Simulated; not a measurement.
# Sc2B2O7, r2SCAN: a self-consistent calculation at fixed positions

Program: an electronic-structure code (development build), plane waves with its own PAW datasets. The cell is a known structure type with other elements put in, at an estimated volume, with no exact symmetry. It was generated, and needn't be a real material.

## Input

Lengths are in Å, energies in eV and positions fractional. Keys for the starting density, mixing and convergence are left out.

```yaml
crystal:
  lattice:
    - [3.10973452, 4.01097426, 0.17263571]
    - [3.11629468, -4.01598888, -0.11844803]
    - [0.98379293, -0.15742704, -4.30890339]
  atoms:
    - { symbol: Sc, position: [0.313693, 0.707676, 0.459642] }
    - { symbol: Sc, position: [0.690249, 0.300324, 0.511535] }
    - { symbol: B, position: [0.208391, 0.216307, 0.092223] }
    - { symbol: B, position: [0.789166, 0.777316, 0.933094] }
    - { symbol: O, position: [0.982681, 0.042024, 0.944122] }
    - { symbol: O, position: [0.413146, 0.407505, 0.757788] }
    - { symbol: O, position: [0.607124, 0.586938, 0.200548] }
    - { symbol: O, position: [0.387019, 0.118413, 0.277836] }
    - { symbol: O, position: [0.900144, 0.617238, 0.719897] }
    - { symbol: O, position: [0.595661, 0.890824, 0.727302] }
    - { symbol: O, position: [0.088661, 0.372795, 0.277916] }
kpoints:
  mp_grid: { grid: [4, 4, 4], shift: [0.0, 0.0, 0.0] }
magnetization:
  spin_polarized: false
scf:
  occupations: { method: fermi_dirac }
  lower_state_search: "off"
hamiltonian:
  pseudopotentials: { kind: paw }
  xc: r2scan
basis:
  ecutwfc: 500
```

## Result

- Free energy: -8583.6594 eV per cell, -780.3327 eV per atom (its zero depends on the PAW datasets)
- Energy extrapolated to zero smearing: -8583.5249 eV per cell
- Valence electrons: 70
- k-points at the start of the run: 36
- Spin: not polarised

Electrons near each atom are the smooth valence density's integral over a sphere (radii in Å: Sc 1.40, B 1.15, O 0.95). The spheres may overlap, only waves up to 11 Å⁻¹ are summed, and the values aren't ionic charges.

| Atom | Electrons |
|---|---|
| Sc 1 | 10.10 |
| Sc 2 | 10.40 |
| B 3 | 4.66 |
| B 4 | 4.71 |
| O 5 | 5.86 |
| O 6 | 5.71 |
| O 7 | 5.89 |
| O 8 | 5.95 |
| O 9 | 5.76 |
| O 10 | 5.81 |
| O 11 | 5.85 |

Long-wave Fourier components of the smooth valence density, as its integral over the cell times exp(-iG·r), in electrons:

| h k l | d, Å | Re | Im |
|---|---|---|---|
| 1 0 0 | 4.878 | -8.51 | 1.13 |
| 0 1 0 | 4.811 | -7.63 | -1.97 |
| 0 0 1 | 4.309 | -9.38 | 0.38 |
| 1 -1 0 | 4.006 | 2.23 | 0.67 |
| 0 1 1 | 3.615 | 0.88 | 1.65 |
| 1 0 1 | 3.456 | -0.58 | 2.33 |
| 1 -1 -1 | 3.046 | 17.5 | 0.16 |
| 1 0 -1 | 3.042 | 16.5 | 0.15 |
| 1 1 0 | 3.041 | 0.47 | -2.30 |
| 0 1 -1 | 2.916 | 12.5 | -1.83 |
| 1 -1 1 | 2.833 | 17.1 | 3.30 |
| 1 1 1 | 2.781 | -14.8 | -0.20 |
| 2 -1 0 | 2.458 | 6.57 | 2.43 |
| 2 0 0 | 2.439 | 2.55 | 1.07 |

This state isn't known to be the ground state.
